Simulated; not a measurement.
# Al2O2Be2, a composed functional: a self-consistent calculation at fixed positions

Program: an electronic-structure code (development build), plane waves with its own PAW datasets. The cell is a known structure type with other elements put in, at an estimated volume, with no exact symmetry. It was generated, and needn't be a real material.

## Input

Lengths are in Å, energies in eV and positions fractional. Keys for the starting density, mixing and convergence are left out.

```yaml
crystal:
  lattice:
    - [3.1046836, 0.02081535, 0.01543891]
    - [0.02075781, 3.08940341, 0.02384182]
    - [0.03271295, 0.05065458, 6.70745549]
  atoms:
    - { symbol: Al, position: [0.055139, 0.53743, 0.078808] }
    - { symbol: Al, position: [0.473831, 0.039469, 0.907358] }
    - { symbol: O, position: [0.026243, 0.954665, 0.898278] }
    - { symbol: O, position: [0.507382, 0.484382, 0.057992] }
    - { symbol: Be, position: [0.916791, 0.964895, 0.300034] }
    - { symbol: Be, position: [0.516798, 0.47265, 0.693415] }
kpoints:
  mp_grid: { grid: [6, 6, 3], shift: [0.0, 0.5, 0.5] }
magnetization:
  spin_polarized: false
scf:
  occupations: { method: gaussian, width: 0.0585 }
  lower_state_search: "off"
hamiltonian:
  pseudopotentials: { kind: paw }
  xc: { exchange: { pbe: 0.8, b88: 0.2 }, correlation: lda }
basis:
  ecutwfc: 420
```

## Result

- Free energy: -2433.3320 eV per cell, -405.5553 eV per atom (its zero depends on the PAW datasets)
- Energy extrapolated to zero smearing: -2433.3289 eV per cell
- Valence electrons: 22
- k-points at the start of the run: 54
- Spin: not polarised

Electrons near each atom are the smooth valence density's integral over a sphere (radii in Å: Al 1.40, O 0.95, Be 1.31). The spheres may overlap, only waves up to 11 Å⁻¹ are summed, and the values aren't ionic charges.

| Atom | Electrons |
|---|---|
| Al 1 | 6.41 |
| Al 2 | 6.67 |
| O 3 | 6.24 |
| O 4 | 6.29 |
| Be 5 | 1.77 |
| Be 6 | 1.83 |

Long-wave Fourier components of the smooth valence density, as its integral over the cell times exp(-iG·r), in electrons:

| h k l | d, Å | Re | Im |
|---|---|---|---|
| 0 0 1 | 6.707 | 12.4 | 1.49 |
| 0 0 2 | 3.353 | 4.19 | 1.39 |
| 1 0 0 | 3.104 | -0.15 | -0.61 |
| 0 1 0 | 3.089 | -0.12 | 0.83 |
| 1 0 1 | 2.828 | 0.07 | 1.73 |
| 0 1 1 | 2.822 | -1.20 | 4.40 |
| 1 0 -1 | 2.807 | -1.13 | -3.25 |
| 0 1 -1 | 2.790 | -0.18 | -3.19 |
| 0 1 2 | 2.289 | -2.91 | 6.02 |
| 1 0 2 | 2.289 | -1.01 | 5.67 |
| 1 0 -2 | 2.267 | -2.39 | -5.93 |
| 0 1 -2 | 2.255 | -0.60 | -5.67 |
| 0 0 3 | 2.236 | 0.43 | 0.20 |
| 1 1 0 | 2.204 | 7.46 | 0.83 |

This state isn't known to be the ground state.
